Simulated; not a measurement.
# HCo5, PBE0: a self-consistent calculation at fixed positions

Program: an electronic-structure code (development build), plane waves with its own PAW datasets. The cell is a known structure type with other elements put in, at an estimated volume. It was generated, and needn't be a real material.

## Input

Lengths are in Å, energies in eV and positions fractional. Keys for the starting density, mixing and convergence are left out.

```yaml
crystal:
  lattice:
    - [4.511129, 0.0, 0.0]
    - [-2.255565, 3.906755, 0.0]
    - [0.0, 0.0, 3.703904]
  atoms:
    - { symbol: H, position: [0.0, 0.0, 0.0] }
    - { symbol: Co, position: [0.5, 0.0, 0.5] }
    - { symbol: Co, position: [0.5, 0.5, 0.5] }
    - { symbol: Co, position: [0.0, 0.5, 0.5] }
    - { symbol: Co, position: [0.3333, 0.6667, 0.0] }
    - { symbol: Co, position: [0.6666, 0.3333, 0.0] }
kpoints:
  mp_grid: { grid: [3, 3, 3], shift: [0, 0, 0] }
magnetization:
  spin_polarized: false
scf:
  occupations: { method: fermi_dirac }
hamiltonian:
  pseudopotentials: { kind: paw }
  xc: pbe0
total_charge: 1
basis:
  ecutwfc: 420
```

## Result

The hybrid ran on the mesh above. Its free energy and density were then corrected to a 5×5×5 mesh, by adding the change that a PBE run showed between the two meshes.

- Free energy: -25639.6230 eV per cell, -4273.2705 eV per atom (its zero depends on the PAW datasets)
- Valence electrons: 85
- k-points at the start of the run: 8
- Spin: not polarised

Electrons near each atom are the smooth valence density's integral over a sphere (radii in Å: H 0.66, Co 1.39). The spheres may overlap, only waves up to 11 Å⁻¹ are summed, and the values aren't ionic charges.

| Atom | Electrons |
|---|---|
| H 1 | 0.36 |
| Co 2 | 17.26 |
| Co 3 | 17.22 |
| Co 4 | 17.22 |
| Co 5 | 16.96 |
| Co 6 | 16.96 |

Long-wave Fourier components of the smooth valence density, as its integral over the cell times exp(-iG·r), in electrons:

| h k l | d, Å | Re | Im |
|---|---|---|---|
| 0 1 0 | 3.907 | -27.4 | 0.00 |
| 1 0 0 | 3.907 | -27.4 | 0.00 |
| 1 -1 0 | 3.907 | -27.4 | 0.00 |
| 0 0 1 | 3.704 | -13.2 | 0.00 |
| 0 1 1 | 2.688 | 0.45 | 0.00 |
| 0 1 -1 | 2.688 | 0.45 | 0.00 |
| 1 -1 1 | 2.688 | 0.52 | 0.00 |
| 1 -1 -1 | 2.688 | 0.52 | 0.00 |
| 1 0 1 | 2.688 | 0.52 | 0.00 |
| 1 0 -1 | 2.688 | 0.52 | 0.00 |
| 1 1 0 | 2.256 | 11.0 | 0.01 |
| 1 -2 0 | 2.256 | 11.0 | 0.01 |
| 2 -1 0 | 2.256 | 11.0 | 0.01 |
| 0 2 0 | 1.953 | 19.1 | 0.00 |

This state isn't known to be the ground state.
